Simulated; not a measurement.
# La2GeMgO6, PBE: a self-consistent calculation at fixed positions

Program: an electronic-structure code (development build), plane waves with its own PAW datasets. The cell matches entry 7117794 of the Crystallography Open Database, at 1.016 times its volume per atom.

## Input

Lengths are in Å, energies in eV and positions fractional. Keys for the starting density, mixing and convergence are left out.

```yaml
crystal:
  lattice:
    - [2.770479, 1.599535, 4.466107]
    - [-2.770479, 1.599535, 4.466107]
    - [0.0, -3.19907, 4.466107]
  atoms:
    - { symbol: La, position: [0.752, 0.752, 0.752] }
    - { symbol: Ge, position: [0.503, 0.503, 0.503] }
    - { symbol: Mg, position: [0.0, 0.0, 0.0] }
    - { symbol: O, position: [0.69, 0.255, 0.789] }
    - { symbol: O, position: [0.789, 0.69, 0.255] }
    - { symbol: O, position: [0.255, 0.789, 0.69] }
    - { symbol: O, position: [0.208, 0.324, 0.735] }
    - { symbol: O, position: [0.735, 0.208, 0.324] }
    - { symbol: O, position: [0.324, 0.735, 0.208] }
    - { symbol: La, position: [0.248, 0.248, 0.248] }
kpoints:
  mp_grid: { grid: [4, 4, 4], shift: [0.0, 0.0, 0.0] }
magnetization:
  spin_polarized: false
scf:
  occupations: { method: fermi_dirac }
  lower_state_search: "off"
hamiltonian:
  pseudopotentials: { kind: paw }
  xc: pbe
basis:
  ecutwfc: 420
```

## Result

- Free energy: -22136.6663 eV per cell, -2213.6666 eV per atom (its zero depends on the PAW datasets)
- Energy extrapolated to zero smearing: -22136.6663 eV per cell
- Valence electrons: 82
- k-points at the start of the run: 14
- Spin: not polarised

Electrons near each atom are the smooth valence density's integral over a sphere (radii in Å: La 1.40, Ge 1.40, Mg 1.40, O 0.95). The spheres may overlap, only waves up to 11 Å⁻¹ are summed, and the values aren't ionic charges.

| Atom | Electrons |
|---|---|
| La 1 | 8.19 |
| Ge 2 | 14.88 |
| Mg 3 | 9.78 |
| O 4 | 5.76 |
| O 5 | 5.76 |
| O 6 | 5.76 |
| O 7 | 5.75 |
| O 8 | 5.75 |
| O 9 | 5.75 |
| La 10 | 8.15 |

Long-wave Fourier components of the smooth valence density, as its integral over the cell times exp(-iG·r), in electrons:

| h k l | d, Å | Re | Im |
|---|---|---|---|
| 0 1 0 | 4.518 | -5.29 | 0.42 |
| 1 0 0 | 4.518 | -5.29 | 0.42 |
| 0 0 1 | 4.518 | -5.29 | 0.42 |
| 1 1 1 | 4.466 | -6.90 | 0.62 |
| 1 1 0 | 3.901 | 16.4 | 0.23 |
| 0 1 1 | 3.901 | 16.4 | 0.23 |
| 1 0 1 | 3.901 | 16.4 | 0.23 |
| 0 1 -1 | 2.771 | 13.5 | 0.75 |
| 1 0 -1 | 2.771 | 13.5 | -0.75 |
| 1 -1 0 | 2.771 | 13.5 | 0.75 |
| 1 2 1 | 2.747 | 15.4 | -0.14 |
| 2 1 1 | 2.747 | 15.4 | -0.14 |
| 1 1 2 | 2.747 | 15.4 | -0.14 |
| 1 1 -1 | 2.362 | -0.86 | -0.47 |

This state isn't known to be the ground state.
